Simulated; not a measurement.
# Zr4Cu2, a composed functional: a self-consistent calculation at fixed positions

Program: an electronic-structure code (development build), plane waves with its own PAW datasets. The cell is strained, with displaced atoms. It was generated, and needn't be a real material.

## Input

Lengths are in Å, energies in eV and positions fractional. Keys for the starting density, mixing and convergence are left out.

```yaml
crystal:
  lattice:
    - [-0.063187, -0.044875, 3.550593]
    - [5.804297, -4.34792, 1.725307]
    - [3.565688, 4.080254, -1.890433]
  atoms:
    - { symbol: Zr, position: [0.203598, 0.861638, 0.319439] }
    - { symbol: Zr, position: [0.753897, 0.162988, 0.67684] }
    - { symbol: Zr, position: [0.118043, 0.583209, 0.761624] }
    - { symbol: Zr, position: [0.936549, 0.4189, 0.230829] }
    - { symbol: Cu, position: [0.52642, 0.849213, 0.923656] }
    - { symbol: Cu, position: [0.511359, 0.15156, 0.085513] }
kpoints:
  mp_grid: { grid: [6, 3, 4], shift: [0.5, 0.5, 0.0] }
magnetization:
  spin_polarized: false
scf:
  occupations: { method: fermi_dirac, width: 0.0146 }
  lower_state_search: "off"
hamiltonian:
  pseudopotentials: { kind: paw }
  xc: { exchange: r2scan, correlation: pbe }
basis:
  ecutwfc: 500
```

## Result

- Free energy: -30037.7993 eV per cell, -5006.2999 eV per atom (its zero depends on the PAW datasets)
- Energy extrapolated to zero smearing: -30037.7960 eV per cell
- Valence electrons: 86
- k-points at the start of the run: 36
- Spin: not polarised

Electrons near each atom are the smooth valence density's integral over a sphere (radii in Å: Zr 1.40, Cu 1.40). The spheres may overlap, only waves up to 11 Å⁻¹ are summed, and the values aren't ionic charges.

| Atom | Electrons |
|---|---|
| Zr 1 | 9.73 |
| Zr 2 | 9.70 |
| Zr 3 | 9.80 |
| Zr 4 | 9.81 |
| Cu 5 | 18.60 |
| Cu 6 | 18.64 |

Long-wave Fourier components of the smooth valence density, as its integral over the cell times exp(-iG·r), in electrons:

| h k l | d, Å | Re | Im |
|---|---|---|---|
| 0 1 0 | 7.241 | 15.0 | -0.88 |
| 0 0 1 | 5.361 | 24.0 | -0.93 |
| 0 1 1 | 4.479 | 2.09 | -0.82 |
| 0 1 -1 | 4.156 | 20.5 | 2.01 |
| 0 2 0 | 3.621 | -7.33 | 0.67 |
| 1 0 -1 | 3.346 | -21.1 | 4.83 |
| 1 1 -1 | 3.295 | -17.1 | 0.42 |
| 1 1 0 | 3.253 | -13.1 | 3.97 |
| 1 0 0 | 3.233 | -17.4 | 2.04 |
| 0 2 1 | 3.116 | 0.81 | -0.85 |
| 0 2 -1 | 2.897 | -11.6 | 1.77 |
| 1 -1 -1 | 2.833 | 7.57 | 2.26 |
| 1 2 0 | 2.759 | 16.6 | -1.09 |
| 1 2 -1 | 2.741 | -24.5 | 2.99 |

This state isn't known to be the ground state.
